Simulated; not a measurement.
# TlHgN3O6, PBE with spin-orbit coupling: a self-consistent calculation at fixed positions

Program: an electronic-structure code (development build), plane waves with its own PAW datasets. The cell matches entry 1010351 of the Crystallography Open Database, at 1.000 times its volume per atom.

## Input

Lengths are in Å, energies in eV and positions fractional. Keys for the starting density, mixing and convergence are left out.

```yaml
crystal:
  lattice:
    - [5.385203, 0.0, 0.0]
    - [0.0, 5.385203, 0.0]
    - [0.0, 0.0, 5.385203]
  atoms:
    - { symbol: Tl, position: [0.0, 0.0, 0.0] }
    - { symbol: Hg, position: [0.5, 0.5, 0.5] }
    - { symbol: "N", position: [0.0, 0.5, 0.5] }
    - { symbol: "N", position: [0.5, 0.0, 0.5] }
    - { symbol: "N", position: [0.5, 0.5, 0.0] }
    - { symbol: O, position: [0.0, 0.24, 0.5] }
    - { symbol: O, position: [0.0, 0.76, 0.5] }
    - { symbol: O, position: [0.5, 0.0, 0.24] }
    - { symbol: O, position: [0.5, 0.0, 0.76] }
    - { symbol: O, position: [0.24, 0.5, 0.0] }
    - { symbol: O, position: [0.76, 0.5, 0.0] }
kpoints:
  mp_grid: { grid: [4, 4, 4], shift: [0.5, 0.5, 0.5] }
magnetization:
  noncollinear: true
  spin_orbit: true
scf:
  occupations: { method: fermi_dirac, width: 0.0164 }
hamiltonian:
  pseudopotentials: { kind: paw_fr }
  xc: pbe
basis:
  ecutwfc: 420
```

## Result

- Free energy: -29865.2758 eV per cell, -2715.0251 eV per atom (its zero depends on the PAW datasets)
- Energy extrapolated to zero smearing: -29865.2715 eV per cell
- Valence electrons: 84
- k-points at the start of the run: 4
- Spin: spinor wavefunctions, with every site's spin moment under 0.01 μB

Electrons near each atom are the smooth valence density's integral over a sphere (radii in Å: Tl 1.40, Hg 1.40, N 1.02, O 0.95). The spheres may overlap, only waves up to 11 Å⁻¹ are summed, and the values aren't ionic charges.

| Atom | Electrons |
|---|---|
| Tl 1 | 11.09 |
| Hg 2 | 18.48 |
| N 3 | 5.07 |
| N 4 | 5.07 |
| N 5 | 5.07 |
| O 6 | 5.54 |
| O 7 | 5.54 |
| O 8 | 5.54 |
| O 9 | 5.54 |
| O 10 | 5.54 |
| O 11 | 5.54 |

Long-wave Fourier components of the smooth valence density, as its integral over the cell times exp(-iG·r), in electrons:

| h k l | d, Å | Re | Im |
|---|---|---|---|
| 0 0 1 | 5.385 | -10.2 | 0.00 |
| 0 1 0 | 5.385 | -10.2 | 0.00 |
| 1 0 0 | 5.385 | -10.2 | 0.00 |
| 0 1 1 | 3.808 | 9.85 | 0.00 |
| 0 1 -1 | 3.808 | 9.85 | 0.00 |
| 1 0 1 | 3.808 | 9.85 | 0.00 |
| 1 0 -1 | 3.808 | 9.85 | 0.00 |
| 1 1 0 | 3.808 | 9.85 | 0.00 |
| 1 -1 0 | 3.808 | 9.85 | 0.00 |
| 1 1 1 | 3.109 | 2.13 | 0.00 |
| 1 1 -1 | 3.109 | 2.13 | 0.00 |
| 1 -1 1 | 3.109 | 2.13 | 0.00 |
| 1 -1 -1 | 3.109 | 2.13 | 0.00 |
| 0 0 2 | 2.693 | 33.6 | 0.00 |

A later search on this cell and these settings reached a state 56 meV per atom lower, so the state above isn't the ground state.
